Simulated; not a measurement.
# Sc2Au2Ge2, r2SCAN: a self-consistent calculation at fixed positions

Program: an electronic-structure code (development build), plane waves with its own PAW datasets. The cell is a known structure type with other elements put in, at an estimated volume. It was generated, and needn't be a real material.

## Input

Lengths are in Å, energies in eV and positions fractional. Keys for the starting density, mixing and convergence are left out.

```yaml
crystal:
  lattice:
    - [4.336468, 0.0, 0.0]
    - [-2.168234, 3.755493, 0.0]
    - [0.0, 0.0, 7.004035]
  atoms:
    - { symbol: Sc, position: [0.0, 0.0, 0.5] }
    - { symbol: Au, position: [0.6667, 0.3333, 0.2158] }
    - { symbol: Au, position: [0.6666, 0.3333, 0.7842] }
    - { symbol: Sc, position: [0.0, 0.0, 0.0] }
    - { symbol: Ge, position: [0.3333, 0.6667, 0.297] }
    - { symbol: Ge, position: [0.3334, 0.6667, 0.703] }
kpoints:
  mp_grid: { grid: [5, 5, 3], shift: [0.0, 0.0, 0.0] }
magnetization:
  spin_polarized: false
scf:
  occupations: { method: fermi_dirac }
  lower_state_search: "off"
hamiltonian:
  pseudopotentials: { kind: paw }
  xc: r2scan
basis:
  ecutwfc: 500
```

## Result

- Free energy: -39218.6133 eV per cell, -6536.4355 eV per atom (its zero depends on the PAW datasets)
- Energy extrapolated to zero smearing: -39218.5872 eV per cell
- Valence electrons: 88
- k-points at the start of the run: 24
- Spin: not polarised

Electrons near each atom are the smooth valence density's integral over a sphere (radii in Å: Sc 1.40, Au 1.40, Ge 1.40). The spheres may overlap, only waves up to 11 Å⁻¹ are summed, and the values aren't ionic charges.

| Atom | Electrons |
|---|---|
| Sc 1 | 9.40 |
| Au 2 | 18.07 |
| Au 3 | 18.07 |
| Sc 4 | 9.39 |
| Ge 5 | 13.15 |
| Ge 6 | 13.15 |

Long-wave Fourier components of the smooth valence density, as the integral over the cell of the density times exp(-iG·r), in electrons:

| h k l | d, Å | Re | Im |
|---|---|---|---|
| 0 0 1 | 7.004 | -0.14 | 0.00 |
| 0 1 0 | 3.756 | -9.89 | -5.23 |
| 1 0 0 | 3.756 | -9.91 | 5.22 |
| 1 -1 0 | 3.756 | -9.91 | -5.22 |
| 0 0 2 | 3.502 | -27.3 | 0.00 |
| 0 1 1 | 3.310 | 0.25 | -9.89 |
| 0 1 -1 | 3.310 | 0.25 | -9.89 |
| 1 0 1 | 3.310 | 0.26 | 9.87 |
| 1 0 -1 | 3.310 | 0.25 | 9.90 |
| 1 -1 1 | 3.310 | 0.26 | -9.87 |
| 1 -1 -1 | 3.310 | 0.25 | -9.90 |
| 0 1 2 | 2.561 | 27.1 | 3.04 |
| 0 1 -2 | 2.561 | 27.1 | 3.04 |
| 1 0 2 | 2.561 | 27.1 | -3.04 |

This state isn't known to be the ground state.
